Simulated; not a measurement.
# Cl4Re2Ag2S2, a composed functional: a self-consistent calculation at fixed positions

Program: an electronic-structure code (development build), plane waves with its own PAW datasets. The cell is a known structure type with other elements put in, at an estimated volume. It was generated, and needn't be a real material.

## Input

Lengths are in Å, energies in eV and positions fractional. Keys for the starting density, mixing and convergence are left out.

```yaml
crystal:
  lattice:
    - [3.79855138, 0.0, 0.0]
    - [1.89927619, -6.55826501, 0.0]
    - [0.0, 0.0, -8.44080084]
  atoms:
    - { symbol: Cl, position: [0.34378, 0.31244, 0.43785] }
    - { symbol: Cl, position: [0.65622, 0.68756, 0.93785] }
    - { symbol: Cl, position: [0.65622, 0.68756, 0.56215] }
    - { symbol: Cl, position: [0.34378, 0.31244, 0.06215] }
    - { symbol: Re, position: [0.29152, 0.41696, 0.75] }
    - { symbol: Re, position: [0.70848, 0.58304, 0.25] }
    - { symbol: Ag, position: [0.0, 0.0, 0.5] }
    - { symbol: Ag, position: [0.0, 0.0, 0.0] }
    - { symbol: S, position: [0.91903, 0.16194, 0.75] }
    - { symbol: S, position: [0.08097, 0.83806, 0.25] }
kpoints:
  mp_grid: { grid: [5, 3, 2], shift: [0.5, 0.5, 0.5] }
magnetization:
  spin_polarized: false
scf:
  occupations: { method: fermi_dirac }
  lower_state_search: "off"
hamiltonian:
  pseudopotentials: { kind: paw }
  xc: { exchange: r2scan, correlation: pbe }
basis:
  ecutwfc: 500
```

## Result

- Free energy: -43108.6954 eV per cell, -4310.8695 eV per atom (its zero depends on the PAW datasets)
- Energy extrapolated to zero smearing: -43108.5374 eV per cell
- Valence electrons: 108
- k-points at the start of the run: 8
- Spin: not polarised

Electrons near each atom are the smooth valence density's integral over a sphere (radii in Å: Cl 1.28, Re 1.40, Ag 1.40, S 1.32). The spheres may overlap, only waves up to 11 Å⁻¹ are summed, and the values aren't ionic charges.

| Atom | Electrons |
|---|---|
| Cl 1 | 6.19 |
| Cl 2 | 6.19 |
| Cl 3 | 6.19 |
| Cl 4 | 6.19 |
| Re 5 | 13.08 |
| Re 6 | 13.08 |
| Ag 7 | 18.11 |
| Ag 8 | 18.11 |
| S 9 | 5.49 |
| S 10 | 5.49 |

Long-wave Fourier components of the smooth valence density, as its integral over the cell times exp(-iG·r), in electrons:

| h k l | d, Å | Re | Im |
|---|---|---|---|
| 0 1 0 | 6.558 | 8.16 | 0.00 |
| 0 1 1 | 5.179 | 11.9 | 0.00 |
| 0 1 -1 | 5.179 | -11.9 | 0.00 |
| 0 0 2 | 4.220 | 15.1 | 0.00 |
| 1 0 0 | 3.649 | 19.8 | 0.00 |
| 1 1 0 | 3.649 | 19.8 | 0.00 |
| 0 1 2 | 3.549 | 36.4 | 0.00 |
| 0 1 -2 | 3.549 | 36.4 | 0.00 |
| 1 0 1 | 3.349 | 9.36 | 0.00 |
| 1 0 -1 | 3.349 | -9.36 | 0.00 |
| 1 1 1 | 3.349 | -9.36 | 0.00 |
| 1 1 -1 | 3.349 | 9.36 | 0.00 |
| 0 2 0 | 3.279 | 21.7 | 0.00 |
| 0 2 1 | 3.057 | -5.96 | 0.00 |

This state isn't known to be the ground state.
